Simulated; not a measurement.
# KF6FeRb2, a composed functional: a self-consistent calculation at fixed positions

Program: an electronic-structure code (development build), plane waves with its own PAW datasets. The cell is a known structure type with other elements put in, at an estimated volume. It was generated, and needn't be a real material.

## Input

Lengths are in Å, energies in eV and positions fractional. Keys for the starting density, mixing and convergence are left out.

```yaml
crystal:
  lattice:
    - [0.0, 4.40374648, 4.40374648]
    - [4.40374648, 0.0, 4.40374648]
    - [4.40374648, 4.40374648, 0.0]
  atoms:
    - { symbol: K, position: [0.5, 0.5, 0.5] }
    - { symbol: F, position: [0.776, 0.224, 0.224] }
    - { symbol: F, position: [0.224, 0.776, 0.224] }
    - { symbol: F, position: [0.224, 0.776, 0.776] }
    - { symbol: F, position: [0.776, 0.224, 0.776] }
    - { symbol: F, position: [0.224, 0.224, 0.776] }
    - { symbol: F, position: [0.776, 0.776, 0.224] }
    - { symbol: Fe, position: [0.0, 0.0, 0.0] }
    - { symbol: Rb, position: [0.25, 0.25, 0.25] }
    - { symbol: Rb, position: [0.75, 0.75, 0.75] }
kpoints:
  mp_grid: { grid: [4, 4, 4], shift: [0.0, 0.0, 0.0] }
magnetization:
  spin_polarized: false
scf:
  occupations: { method: fermi_dirac }
  lower_state_search: "off"
hamiltonian:
  pseudopotentials: { kind: paw }
  xc: { exchange: rpbe, correlation: none }
basis:
  ecutwfc: 420
```

## Result

- Free energy: -17243.0742 eV per cell, -1724.3074 eV per atom (its zero depends on the PAW datasets)
- Energy extrapolated to zero smearing: -17242.9401 eV per cell
- Valence electrons: 85
- k-points at the start of the run: 8
- Spin: not polarised

Electrons near each atom are the smooth valence density's integral over a sphere (radii in Å: K 1.40, F 0.96, Fe 1.40, Rb 1.40). The spheres may overlap, only waves up to 11 Å⁻¹ are summed, and the values aren't ionic charges.

| Atom | Electrons |
|---|---|
| K 1 | 7.99 |
| F 2 | 6.69 |
| F 3 | 6.69 |
| F 4 | 6.69 |
| F 5 | 6.69 |
| F 6 | 6.69 |
| F 7 | 6.69 |
| Fe 8 | 15.94 |
| Rb 9 | 7.44 |
| Rb 10 | 7.44 |

Long-wave Fourier components of the smooth valence density, as its integral over the cell times exp(-iG·r), in electrons:

| h k l | d, Å | Re | Im |
|---|---|---|---|
| 0 0 1 | 5.085 | 13.0 | 0.00 |
| 0 1 0 | 5.085 | 13.0 | 0.00 |
| 1 0 0 | 5.085 | 13.0 | 0.00 |
| 1 1 1 | 5.085 | 13.0 | 0.00 |
| 0 1 1 | 4.404 | 21.2 | 0.00 |
| 1 0 1 | 4.404 | 21.2 | 0.00 |
| 1 1 0 | 4.404 | 21.2 | 0.00 |
| 0 1 -1 | 3.114 | 15.3 | 0.00 |
| 1 0 -1 | 3.114 | 15.3 | 0.00 |
| 1 1 2 | 3.114 | 15.3 | 0.00 |
| 1 2 1 | 3.114 | 15.3 | 0.00 |
| 1 -1 0 | 3.114 | 15.3 | 0.00 |
| 2 1 1 | 3.114 | 15.3 | 0.00 |
| 0 1 2 | 2.656 | 4.44 | 0.00 |

This state isn't known to be the ground state.
